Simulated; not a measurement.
# Tm2Pt4O6Li2I2, a composed functional: a self-consistent calculation at fixed positions

Program: an electronic-structure code (development build), plane waves with its own PAW datasets. The cell is a stack of two films. It was generated, and needn't be a real material.

## Input

Lengths are in Å, energies in eV and positions fractional. Keys for the starting density, mixing and convergence are left out.

```yaml
crystal:
  lattice:
    - [5.256286, 0.003197, -0.041007]
    - [0.00329, 5.511188, -0.002884]
    - [-0.070411, -0.004812, 9.014099]
  atoms:
    - { symbol: Tm, position: [0.719604, 0.622349, 0.380521] }
    - { symbol: Tm, position: [0.207236, 0.621448, 0.149431] }
    - { symbol: Pt, position: [0.742344, 0.881162, 0.074706] }
    - { symbol: Pt, position: [0.984663, 0.132206, 0.262427] }
    - { symbol: Pt, position: [0.462685, 0.126492, 0.266467] }
    - { symbol: Pt, position: [0.734501, 0.3828, 0.070013] }
    - { symbol: O, position: [0.679461, 0.317793, 0.590739] }
    - { symbol: O, position: [0.175141, 0.065985, 0.735049] }
    - { symbol: O, position: [0.619087, 0.758723, 0.673007] }
    - { symbol: O, position: [0.139697, 0.692479, 0.503371] }
    - { symbol: O, position: [0.647902, 0.44961, 0.884961] }
    - { symbol: O, position: [0.143176, 0.696833, 0.937214] }
    - { symbol: Li, position: [0.4074, 0.993495, 0.542505] }
    - { symbol: Li, position: [0.934109, 0.985061, 0.544253] }
    - { symbol: I, position: [0.034196, 0.976629, 0.901579] }
    - { symbol: I, position: [0.477728, 0.494636, 0.71645] }
kpoints:
  mp_grid: { grid: [4, 3, 2], shift: [0.5, 0.5, 0.5] }
magnetization:
  spin_polarized: false
scf:
  occupations: { method: gaussian, width: 0.1215 }
  lower_state_search: "off"
hamiltonian:
  pseudopotentials: { kind: paw }
  xc: { exchange: { pbe: 0.23, rpw86: 0.77 }, correlation: pbe }
basis:
  ecutwfc: 420
```

## Result

- Free energy: -95199.8804 eV per cell, -5949.9925 eV per atom (its zero depends on the PAW datasets)
- Energy extrapolated to zero smearing: -95199.7159 eV per cell
- Valence electrons: 194
- k-points at the start of the run: 12
- Spin: not polarised

Electrons near each atom are the smooth valence density's integral over a sphere (radii in Å: Tm 1.40, Pt 1.40, O 0.95, Li 1.40, I 1.40). The spheres may overlap, only waves up to 11 Å⁻¹ are summed, and the values aren't ionic charges.

| Atom | Electrons |
|---|---|
| Tm 1 | 20.82 |
| Tm 2 | 21.13 |
| Pt 3 | 17.44 |
| Pt 4 | 17.14 |
| Pt 5 | 17.07 |
| Pt 6 | 17.58 |
| O 7 | 5.72 |
| O 8 | 5.81 |
| O 9 | 5.91 |
| O 10 | 5.49 |
| O 11 | 6.03 |
| O 12 | 6.04 |
| Li 13 | 2.99 |
| Li 14 | 3.02 |
| I 15 | 16.69 |
| I 16 | 16.46 |

Long-wave Fourier components of the smooth valence density, as its integral over the cell times exp(-iG·r), in electrons:

| h k l | d, Å | Re | Im |
|---|---|---|---|
| 0 0 1 | 9.013 | 24.2 | -34.7 |
| 0 1 0 | 5.511 | -8.83 | 14.5 |
| 1 0 0 | 5.256 | -0.27 | 22.7 |
| 0 1 -1 | 4.704 | 9.22 | 5.14 |
| 0 1 1 | 4.700 | 4.05 | -2.05 |
| 1 0 -1 | 4.571 | 7.83 | 7.28 |
| 1 0 1 | 4.510 | 27.2 | -10.9 |
| 0 0 2 | 4.507 | -14.8 | -13.4 |
| 1 1 0 | 3.806 | 31.8 | -2.23 |
| 1 -1 0 | 3.801 | 19.6 | -16.8 |
| 1 1 -1 | 3.521 | 11.9 | -3.73 |
| 1 -1 -1 | 3.516 | -15.9 | -14.1 |
| 1 1 1 | 3.491 | 26.9 | 39.7 |
| 0 1 -2 | 3.490 | -5.36 | 10.1 |

This state isn't known to be the ground state.
